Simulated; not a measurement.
# La2Er2Te4, a composed functional: a self-consistent calculation at fixed positions

Program: an electronic-structure code (development build), plane waves with its own PAW datasets. The cell is disordered. It was generated, and needn't be a real material.

## Input

Lengths are in Å, energies in eV and positions fractional. Keys for the starting density, mixing and convergence are left out.

```yaml
crystal:
  lattice:
    - [6.926542, 0.245567, 0.485506]
    - [-0.601256, 6.271199, -0.885305]
    - [-0.177307, -0.272125, 6.433103]
  atoms:
    - { symbol: La, position: [0.205563, 0.527376, 0.431757] }
    - { symbol: La, position: [0.711283, 0.688237, 0.586626] }
    - { symbol: Er, position: [0.729041, 0.231982, 0.15763] }
    - { symbol: Er, position: [0.493281, 0.188232, 0.676691] }
    - { symbol: Te, position: [0.118726, 0.382005, 0.92347] }
    - { symbol: Te, position: [0.868863, 0.752465, 0.092369] }
    - { symbol: Te, position: [0.395383, 0.854241, 0.991261] }
    - { symbol: Te, position: [0.0586, 0.055556, 0.551905] }
kpoints:
  mp_grid: { grid: [3, 3, 3], shift: [0.5, 0.5, 0.0] }
magnetization:
  spin_polarized: false
scf:
  occupations: { method: fermi_dirac }
  lower_state_search: "off"
hamiltonian:
  pseudopotentials: { kind: paw }
  xc:
    exchange: { pbe: { weight: 1.0, kappa: 0.633, mu: 0.2511 } }
    correlation: pbesol
basis:
  ecutwfc: 420
```

## Result

- Free energy: -64888.0166 eV per cell, -8111.0021 eV per atom (its zero depends on the PAW datasets)
- Energy extrapolated to zero smearing: -64887.3829 eV per cell
- Valence electrons: 130
- k-points at the start of the run: 14
- Spin: not polarised

Electrons near each atom are the smooth valence density's integral over a sphere (radii in Å: La 1.40, Er 1.40, Te 1.40). The spheres may overlap, only waves up to 11 Å⁻¹ are summed, and the values aren't ionic charges.

| Atom | Electrons |
|---|---|
| La 1 | 8.18 |
| La 2 | 8.23 |
| Er 3 | 19.95 |
| Er 4 | 20.01 |
| Te 5 | 14.17 |
| Te 6 | 14.11 |
| Te 7 | 14.08 |
| Te 8 | 14.15 |

Long-wave Fourier components of the smooth valence density, as its integral over the cell times exp(-iG·r), in electrons:

| h k l | d, Å | Re | Im |
|---|---|---|---|
| 1 0 0 | 6.928 | -0.09 | 5.92 |
| 0 0 1 | 6.336 | 12.0 | 6.05 |
| 0 1 0 | 6.248 | 9.77 | -17.4 |
| 0 1 -1 | 4.900 | -13.8 | 2.44 |
| 1 -1 0 | 4.792 | -11.5 | -5.01 |
| 1 0 1 | 4.745 | 21.1 | -5.91 |
| 1 0 -1 | 4.609 | -19.6 | 20.0 |
| 1 1 0 | 4.501 | -8.25 | 11.1 |
| 1 -1 1 | 4.143 | -18.8 | 21.2 |
| 0 1 1 | 4.103 | 3.23 | 13.4 |
| 1 1 -1 | 3.872 | -9.83 | 15.4 |
| 1 -1 -1 | 3.566 | -29.9 | -0.62 |
| 1 1 1 | 3.496 | -7.51 | -23.1 |
| 2 0 0 | 3.464 | 2.53 | -4.44 |

This state isn't known to be the ground state.
